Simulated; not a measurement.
# Sc4Se8Ga, PBE: a self-consistent calculation at fixed positions

Program: an electronic-structure code (development build), plane waves with its own PAW datasets. The cell is a known structure type with other elements put in, at an estimated volume. It was generated, and needn't be a real material.

## Input

Lengths are in Å, energies in eV and positions fractional. Keys for the starting density, mixing and convergence are left out.

```yaml
crystal:
  lattice:
    - [0.0, 5.179658, 5.179658]
    - [5.179658, 0.0, 5.179658]
    - [5.179658, 5.179658, 0.0]
  atoms:
    - { symbol: Sc, position: [0.603, 0.603, 0.603] }
    - { symbol: Sc, position: [0.191, 0.603, 0.603] }
    - { symbol: Sc, position: [0.603, 0.603, 0.191] }
    - { symbol: Sc, position: [0.603, 0.191, 0.603] }
    - { symbol: Se, position: [0.8655, 0.8655, 0.8655] }
    - { symbol: Se, position: [0.4035, 0.8655, 0.8655] }
    - { symbol: Se, position: [0.8655, 0.8655, 0.4035] }
    - { symbol: Se, position: [0.8655, 0.4035, 0.8655] }
    - { symbol: Se, position: [0.3621, 0.3621, 0.3621] }
    - { symbol: Se, position: [0.9137, 0.3621, 0.3621] }
    - { symbol: Se, position: [0.3621, 0.3621, 0.9137] }
    - { symbol: Se, position: [0.3621, 0.9137, 0.3621] }
    - { symbol: Ga, position: [0.0, 0.0, 0.0] }
kpoints:
  mp_grid: { grid: [3, 3, 3], shift: [0.0, 0.0, 0.0] }
magnetization:
  spin_polarized: false
scf:
  occupations: { method: fermi_dirac }
  lower_state_search: "off"
hamiltonian:
  pseudopotentials: { kind: paw }
  xc: pbe
total_charge: 1
basis:
  ecutwfc: 420
```

## Result

- Free energy: -56102.3430 eV per cell, -4315.5648 eV per atom (its zero depends on the PAW datasets)
- Energy extrapolated to zero smearing: -56102.2370 eV per cell
- Valence electrons: 184
- k-points at the start of the run: 4
- Spin: not polarised

Electrons near each atom are the smooth valence density's integral over a sphere (radii in Å: Sc 1.40, Se 1.40, Ga 1.40). The spheres may overlap, only waves up to 11 Å⁻¹ are summed, and the values aren't ionic charges.

| Atom | Electrons |
|---|---|
| Sc 1 | 9.79 |
| Sc 2 | 9.79 |
| Sc 3 | 9.79 |
| Sc 4 | 9.79 |
| Se 5 | 15.05 |
| Se 6 | 15.05 |
| Se 7 | 15.05 |
| Se 8 | 15.05 |
| Se 9 | 15.10 |
| Se 10 | 15.10 |
| Se 11 | 15.10 |
| Se 12 | 15.10 |
| Ga 13 | 12.13 |

Long-wave Fourier components of the smooth valence density, as its integral over the cell times exp(-iG·r), in electrons:

| h k l | d, Å | Re | Im |
|---|---|---|---|
| 0 0 1 | 5.981 | -6.07 | 6.67 |
| 0 1 0 | 5.981 | -6.07 | 6.67 |
| 1 0 0 | 5.981 | -6.07 | 6.67 |
| 1 1 1 | 5.981 | -6.07 | -6.67 |
| 0 1 1 | 5.180 | 5.29 | 0.00 |
| 1 0 1 | 5.180 | 5.29 | 0.00 |
| 1 1 0 | 5.180 | 5.29 | 0.00 |
| 0 1 -1 | 3.663 | 13.9 | 0.00 |
| 1 0 -1 | 3.663 | 13.9 | 0.00 |
| 1 1 2 | 3.663 | 13.9 | 0.00 |
| 1 2 1 | 3.663 | 13.9 | 0.00 |
| 1 -1 0 | 3.663 | 13.9 | 0.00 |
| 2 1 1 | 3.663 | 13.9 | 0.00 |
| 0 1 2 | 3.123 | 15.1 | 9.61 |

This state isn't known to be the ground state.
